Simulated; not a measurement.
# Ir4Cd10, a composed functional: a self-consistent calculation at fixed positions

Program: an electronic-structure code (development build), plane waves with its own PAW datasets. The cell is a slab in vacuum. It was generated, and needn't be a real material.

## Input

Lengths are in Å, energies in eV and positions fractional. Keys for the starting density, mixing and convergence are left out.

```yaml
crystal:
  lattice:
    - [7.111078, 0.0, 0.0]
    - [0.941338, -8.054721, 0.0]
    - [0.0, 0.0, 22.07988275]
  atoms:
    - { symbol: Ir, position: [0.968164, 0.985584, 0.55909009] }
    - { symbol: Ir, position: [0.585051, 0.625073, 0.47988289] }
    - { symbol: Ir, position: [0.102358, 0.502543, 0.6017077] }
    - { symbol: Ir, position: [0.438986, 0.190359, 0.40300962] }
    - { symbol: Cd, position: [0.699851, 0.43756, 0.39943874] }
    - { symbol: Cd, position: [0.842096, 0.350732, 0.53779218] }
    - { symbol: Cd, position: [0.329558, 0.407453, 0.49427033] }
    - { symbol: Cd, position: [0.250414, 0.163734, 0.61503419] }
    - { symbol: Cd, position: [0.780474, 0.75424, 0.59179287] }
    - { symbol: Cd, position: [0.286067, 0.785807, 0.5641376] }
    - { symbol: Cd, position: [0.598255, 0.027073, 0.50477598] }
    - { symbol: Cd, position: [0.952584, 0.719303, 0.45584543] }
    - { symbol: Cd, position: [0.436207, 0.790023, 0.38496581] }
    - { symbol: Cd, position: [0.104031, 0.104808, 0.439916] }
kpoints:
  mp_grid: { grid: [3, 3, 1], shift: [0.5, 0.5, 0.0] }
magnetization:
  spin_polarized: false
scf:
  occupations: { method: gaussian, width: 0.0118 }
  lower_state_search: "off"
hamiltonian:
  pseudopotentials: { kind: paw }
  xc: { exchange: r2scan, correlation: pbesol }
efield:
  axis: 3
  dipole_correction: true
basis:
  ecutwfc: 500
```

## Result

- Free energy: -130604.0004 eV per cell, -9328.8572 eV per atom (its zero depends on the PAW datasets)
- Energy extrapolated to zero smearing: -130604.0004 eV per cell
- Valence electrons: 268
- k-points at the start of the run: 5
- Spin: not polarised

Electrons near each atom are the smooth valence density's integral over a sphere (radii in Å: Ir 1.40, Cd 1.40). The spheres may overlap, only waves up to 11 Å⁻¹ are summed, and the values aren't ionic charges.

| Atom | Electrons |
|---|---|
| Ir 1 | 15.83 |
| Ir 2 | 15.96 |
| Ir 3 | 15.71 |
| Ir 4 | 15.74 |
| Cd 5 | 18.79 |
| Cd 6 | 18.62 |
| Cd 7 | 18.71 |
| Cd 8 | 18.60 |
| Cd 9 | 18.73 |
| Cd 10 | 18.69 |
| Cd 11 | 18.63 |
| Cd 12 | 18.56 |
| Cd 13 | 18.62 |
| Cd 14 | 18.62 |

Long-wave Fourier components of the smooth valence density, as its integral over the cell times exp(-iG·r), in electrons:

| h k l | d, Å | Re | Im |
|---|---|---|---|
| 0 0 1 | 22.080 | -237 | 3.10 |
| 0 0 2 | 11.040 | 156 | -5.66 |
| 0 1 0 | 8.055 | -0.82 | 8.36 |
| 0 1 1 | 7.567 | -1.60 | -3.87 |
| 0 1 -1 | 7.567 | 3.52 | -11.4 |
| 0 0 3 | 7.360 | -60.3 | 7.14 |
| 1 0 0 | 7.063 | -4.95 | -7.95 |
| 1 0 1 | 6.727 | 12.3 | 33.0 |
| 1 0 -1 | 6.727 | -7.06 | -25.7 |
| 0 1 2 | 6.507 | 5.51 | -1.08 |
| 0 1 -2 | 6.507 | -8.28 | 11.9 |
| 1 0 2 | 5.950 | -11.1 | -38.0 |
| 1 0 -2 | 5.950 | 15.6 | 51.2 |
| 1 1 0 | 5.645 | -17.7 | -21.9 |

This state isn't known to be the ground state.
